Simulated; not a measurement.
# Se2N2Y4, a composed functional: a self-consistent calculation at fixed positions

Program: an electronic-structure code (development build), plane waves with its own PAW datasets. The cell is a known structure type with other elements put in, at an estimated volume. It was generated, and needn't be a real material.

## Input

Lengths are in Å, energies in eV and positions fractional. Keys for the starting density, mixing and convergence are left out.

```yaml
crystal:
  lattice:
    - [1.783346, 3.088842, 0.0]
    - [-1.783346, 3.088842, 0.0]
    - [0.0, 0.0, 20.405839]
  atoms:
    - { symbol: Se, position: [0.3333, 0.3334, 0.75] }
    - { symbol: Se, position: [0.6666, 0.6667, 0.25] }
    - { symbol: "N", position: [0.0, 0.0, 0.0] }
    - { symbol: "N", position: [0.0, 0.0, 0.5] }
    - { symbol: "Y", position: [0.3333, 0.3334, 0.0826] }
    - { symbol: "Y", position: [0.6666, 0.6667, 0.5826] }
    - { symbol: "Y", position: [0.3333, 0.3334, 0.4174] }
    - { symbol: "Y", position: [0.6667, 0.6667, 0.9174] }
kpoints:
  mp_grid: { grid: [4, 4, 1], shift: [0, 0, 0] }
magnetization:
  spin_polarized: false
scf:
  occupations: { method: fermi_dirac, width: 0.0179 }
hamiltonian:
  pseudopotentials: { kind: paw }
  xc:
    exchange: pbe
    correlation: pbe
    exx: { coeff: 0.365, omega: 0.202 }
basis:
  ecutwfc: 420
```

## Result

The hybrid ran on the mesh above. Its free energy and density were then corrected to a 6×6×1 mesh, by adding the change that a PBE run showed between the two meshes.

- Free energy: -27120.3235 eV per cell, -3390.0404 eV per atom (its zero depends on the PAW datasets)
- Valence electrons: 86
- k-points at the start of the run: 10
- Spin: not polarised

Electrons near each atom are the smooth valence density's integral over a sphere (radii in Å: Se 1.40, N 1.02, Y 1.40). The spheres may overlap, only waves up to 11 Å⁻¹ are summed, and the values aren't ionic charges.

| Atom | Electrons |
|---|---|
| Se 1 | 14.56 |
| Se 2 | 14.56 |
| N 3 | 4.61 |
| N 4 | 4.61 |
| Y 5 | 8.66 |
| Y 6 | 8.66 |
| Y 7 | 8.66 |
| Y 8 | 8.66 |

Long-wave Fourier components of the smooth valence density, as its integral over the cell times exp(-iG·r), in electrons:

| h k l | d, Å | Re | Im |
|---|---|---|---|
| 0 0 2 | 10.203 | -0.60 | 0.00 |
| 0 0 4 | 5.101 | 21.8 | 0.00 |
| 0 0 6 | 3.401 | -39.4 | 0.00 |
| 0 1 0 | 3.089 | -14.5 | 0.01 |
| 1 0 0 | 3.089 | -14.5 | -0.01 |
| 1 1 0 | 3.089 | -14.5 | 0.00 |
| 0 1 1 | 3.054 | 9.98 | 0.00 |
| 0 1 -1 | 3.054 | -9.98 | 0.00 |
| 1 0 1 | 3.054 | 9.99 | 0.01 |
| 1 0 -1 | 3.054 | -9.98 | 0.00 |
| 1 1 1 | 3.054 | -9.99 | 0.00 |
| 1 1 -1 | 3.054 | 9.98 | 0.00 |
| 0 1 2 | 2.956 | 12.3 | 0.00 |
| 0 1 -2 | 2.956 | 12.3 | 0.00 |

This state isn't known to be the ground state.
